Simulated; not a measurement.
# Ba2F12Cr2, PBEsol: a self-consistent calculation at fixed positions

Program: an electronic-structure code (development build), plane waves with its own PAW datasets. The cell is strained, with displaced atoms. It was generated, and needn't be a real material.

## Input

Lengths are in Å, energies in eV and positions fractional. Keys for the starting density, mixing and convergence are left out.

```yaml
crystal:
  lattice:
    - [3.648557, 2.056373, 2.335169]
    - [-3.671252, -2.178333, 4.81374]
    - [3.576554, -6.153263, 0.096796]
  atoms:
    - { symbol: Ba, position: [0.503156, 0.509536, 0.991264] }
    - { symbol: Ba, position: [0.492405, 0.008486, 0.497129] }
    - { symbol: F, position: [0.255165, 0.07852, 0.18766] }
    - { symbol: F, position: [0.275817, 0.580583, 0.704748] }
    - { symbol: F, position: [0.275792, 0.572636, 0.305789] }
    - { symbol: F, position: [0.267864, 0.085472, 0.819571] }
    - { symbol: F, position: [0.907732, 0.256956, 0.992847] }
    - { symbol: F, position: [0.889007, 0.757961, 0.512289] }
    - { symbol: F, position: [0.727343, 0.434063, 0.303019] }
    - { symbol: F, position: [0.750475, 0.919466, 0.802865] }
    - { symbol: F, position: [0.109835, 0.728009, 0.00578] }
    - { symbol: F, position: [0.108256, 0.233447, 0.511057] }
    - { symbol: F, position: [0.750981, 0.911802, 0.18615] }
    - { symbol: F, position: [0.732503, 0.406944, 0.700302] }
    - { symbol: Cr, position: [0.001005, 0.99563, 0.005682] }
    - { symbol: Cr, position: [0.998627, 0.48096, 0.516011] }
kpoints:
  mp_grid: { grid: [4, 3, 3], shift: [0.5, 0.5, 0.5] }
magnetization:
  spin_polarized: false
scf:
  occupations: { method: methfessel_paxton, width: 0.0904 }
  lower_state_search: "off"
hamiltonian:
  pseudopotentials: { kind: paw }
  xc: pbesol
basis:
  ecutwfc: 420
```

## Result

- Free energy: -28040.9904 eV per cell, -1752.5619 eV per atom (its zero depends on the PAW datasets)
- Energy extrapolated to zero smearing: -28040.9820 eV per cell
- Valence electrons: 132
- k-points at the start of the run: 18
- Spin: not polarised

Electrons near each atom are the smooth valence density's integral over a sphere (radii in Å: Ba 1.40, F 0.96, Cr 1.40). The spheres may overlap, only waves up to 11 Å⁻¹ are summed, and the values aren't ionic charges.

| Atom | Electrons |
|---|---|
| Ba 1 | 7.39 |
| Ba 2 | 7.33 |
| F 3 | 6.71 |
| F 4 | 6.69 |
| F 5 | 6.66 |
| F 6 | 6.71 |
| F 7 | 6.68 |
| F 8 | 6.65 |
| F 9 | 6.65 |
| F 10 | 6.68 |
| F 11 | 6.68 |
| F 12 | 6.71 |
| F 13 | 6.73 |
| F 14 | 6.71 |
| Cr 15 | 15.33 |
| Cr 16 | 14.50 |

Long-wave Fourier components of the smooth valence density, as its integral over the cell times exp(-iG·r), in electrons:

| h k l | d, Å | Re | Im |
|---|---|---|---|
| 0 0 1 | 7.115 | 1.87 | 2.36 |
| 0 1 0 | 6.282 | -0.59 | -1.04 |
| 0 1 1 | 4.758 | 25.2 | 0.85 |
| 1 0 0 | 4.682 | 26.0 | -0.52 |
| 0 1 -1 | 4.662 | 22.2 | 3.29 |
| 1 -1 0 | 4.214 | 3.75 | 0.90 |
| 1 0 1 | 3.952 | 0.60 | -0.13 |
| 1 0 -1 | 3.872 | 1.78 | -2.02 |
| 1 -1 1 | 3.636 | 18.8 | -2.69 |
| 1 -1 -1 | 3.616 | 21.1 | 1.63 |
| 0 0 2 | 3.558 | 16.6 | -3.04 |
| 1 1 0 | 3.418 | 0.97 | -1.30 |
| 0 2 0 | 3.141 | 27.5 | 0.49 |
| 0 1 2 | 3.123 | 3.12 | -1.58 |

This state isn't known to be the ground state.
